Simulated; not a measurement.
# Zn4Ge4Li8, a composed functional: a self-consistent calculation at fixed positions

Program: an electronic-structure code (development build), plane waves with its own PAW datasets. The cell is a slab in vacuum. It was generated, and needn't be a real material.

## Input

Lengths are in Å, energies in eV and positions fractional. Keys for the starting density, mixing and convergence are left out.

```yaml
crystal:
  lattice:
    - [4.372917, 0.0, 0.0]
    - [0.011558, -6.188429, 0.0]
    - [0.0, 0.0, 24.15394194]
  atoms:
    - { symbol: Zn, position: [0.213268, 0.952419, 0.35190943] }
    - { symbol: Zn, position: [0.78265, 0.52668, 0.46062465] }
    - { symbol: Zn, position: [0.180369, 0.934687, 0.5528233] }
    - { symbol: Zn, position: [0.664461, 0.412498, 0.64625045] }
    - { symbol: Ge, position: [0.710703, 0.718583, 0.38471797] }
    - { symbol: Ge, position: [0.308396, 0.169479, 0.46272148] }
    - { symbol: Ge, position: [0.692631, 0.770841, 0.54761071] }
    - { symbol: Ge, position: [0.23521, 0.240529, 0.63309128] }
    - { symbol: Li, position: [0.774528, 0.20983, 0.36737301] }
    - { symbol: Li, position: [0.22061, 0.740014, 0.4562542] }
    - { symbol: Li, position: [0.72195, 0.215745, 0.55068653] }
    - { symbol: Li, position: [0.254682, 0.663901, 0.64809057] }
    - { symbol: Li, position: [0.251522, 0.521817, 0.37307739] }
    - { symbol: Li, position: [0.655187, 0.964393, 0.46438086] }
    - { symbol: Li, position: [0.354349, 0.480204, 0.57244909] }
    - { symbol: Li, position: [0.720458, 0.939718, 0.63526799] }
kpoints:
  mp_grid: { grid: [4, 3, 1], shift: [0.0, 0.0, 0.0] }
magnetization:
  spin_polarized: false
scf:
  occupations: { method: fermi_dirac, width: 0.0123 }
  lower_state_search: "off"
hamiltonian:
  pseudopotentials: { kind: paw }
  xc: { exchange: r2scan, correlation: pbesol }
efield:
  axis: 3
  dipole_correction: true
basis:
  ecutwfc: 500
```

## Result

- Free energy: -32197.4090 eV per cell, -2012.3381 eV per atom (its zero depends on the PAW datasets)
- Energy extrapolated to zero smearing: -32197.4086 eV per cell
- Valence electrons: 128
- k-points at the start of the run: 7
- Spin: not polarised

Electrons near each atom are the smooth valence density's integral over a sphere (radii in Å: Zn 1.40, Ge 1.40, Li 1.40). The spheres may overlap, only waves up to 11 Å⁻¹ are summed, and the values aren't ionic charges.

| Atom | Electrons |
|---|---|
| Zn 1 | 11.04 |
| Zn 2 | 11.40 |
| Zn 3 | 11.45 |
| Zn 4 | 11.42 |
| Ge 5 | 13.18 |
| Ge 6 | 12.91 |
| Ge 7 | 13.20 |
| Ge 8 | 13.19 |
| Li 9 | 2.51 |
| Li 10 | 2.91 |
| Li 11 | 2.75 |
| Li 12 | 2.67 |
| Li 13 | 2.77 |
| Li 14 | 3.56 |
| Li 15 | 3.26 |
| Li 16 | 2.71 |

Long-wave Fourier components of the smooth valence density, as the integral over the cell of the density times exp(-iG·r), in electrons:

| h k l | d, Å | Re | Im |
|---|---|---|---|
| 0 0 1 | 24.154 | -103 | 3.91 |
| 0 0 2 | 12.077 | 44.3 | -4.35 |
| 0 0 3 | 8.051 | 9.23 | 1.05 |
| 0 1 0 | 6.188 | 5.93 | 6.16 |
| 0 0 4 | 6.038 | -29.1 | 2.95 |
| 0 1 1 | 5.995 | 9.58 | -15.1 |
| 0 1 -1 | 5.995 | -21.1 | 0.77 |
| 0 1 2 | 5.508 | -12.2 | 14.6 |
| 0 1 -2 | 5.508 | 22.9 | 2.79 |
| 0 1 3 | 4.907 | -1.50 | -0.95 |
| 0 1 -3 | 4.907 | -8.20 | -14.4 |
| 0 0 5 | 4.831 | 14.7 | -4.29 |
| 1 0 0 | 4.373 | -9.45 | -0.61 |
| 0 1 4 | 4.322 | 23.1 | -18.1 |

This state isn't known to be the ground state.
